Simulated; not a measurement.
# V2Ir2, PBE: a self-consistent calculation at fixed positions

Program: an electronic-structure code (development build), plane waves with its own PAW datasets. The cell is a crystal's, with a point defect. It was generated, and needn't be a real material.

## Input

Lengths are in Å, energies in eV and positions fractional. Keys for the starting density, mixing and convergence are left out.

```yaml
crystal:
  lattice:
    - [2.881202, 3.351074, -0.023603]
    - [2.953595, -3.413128, -0.13168]
    - [0.074974, -0.044728, -2.711576]
  atoms:
    - { symbol: V, position: [0.2204, 0.769706, 0.528168] }
    - { symbol: Ir, position: [0.7821, 0.226522, 0.497357] }
    - { symbol: V, position: [0.253126, 0.275559, 0.014211] }
    - { symbol: Ir, position: [0.715476, 0.718193, 0.006871] }
kpoints:
  mp_grid: { grid: [4, 4, 7], shift: [0.5, 0.5, 0.0] }
magnetization:
  spin_polarized: false
scf:
  occupations: { method: fermi_dirac }
  lower_state_search: "off"
hamiltonian:
  pseudopotentials: { kind: paw }
  xc: pbe
basis:
  ecutwfc: 420
```

## Result

- Free energy: -29696.2193 eV per cell, -7424.0548 eV per atom (its zero depends on the PAW datasets)
- Energy extrapolated to zero smearing: -29696.1473 eV per cell
- Valence electrons: 60
- k-points at the start of the run: 56
- Spin: not polarised

Electrons near each atom are the smooth valence density's integral over a sphere (radii in Å: V 1.40, Ir 1.40). The spheres may overlap, only waves up to 11 Å⁻¹ are summed, and the values aren't ionic charges.

| Atom | Electrons |
|---|---|
| V 1 | 12.63 |
| Ir 2 | 16.38 |
| V 3 | 12.72 |
| Ir 4 | 16.37 |

Long-wave Fourier components of the smooth valence density, as its integral over the cell times exp(-iG·r), in electrons:

| h k l | d, Å | Re | Im |
|---|---|---|---|
| 0 1 0 | 4.458 | -1.07 | -0.06 |
| 1 0 0 | 4.371 | 1.52 | 4.92 |
| 1 -1 0 | 3.380 | 1.01 | 2.51 |
| 1 1 0 | 2.914 | 0.95 | -2.48 |
| 0 0 1 | 2.708 | 0.11 | 0.13 |
| 0 1 1 | 2.381 | -6.16 | 1.79 |
| 1 0 1 | 2.322 | -3.38 | 0.05 |
| 1 0 -1 | 2.282 | -5.22 | -0.48 |
| 0 1 -1 | 2.253 | -2.67 | 0.80 |
| 0 2 0 | 2.229 | -25.1 | -1.05 |
| 2 0 0 | 2.185 | -24.1 | -2.23 |
| 1 -1 -1 | 2.147 | 23.8 | 2.37 |
| 1 -2 0 | 2.116 | -8.51 | -0.40 |
| 2 -1 0 | 2.088 | -6.72 | 0.06 |

This state isn't known to be the ground state.
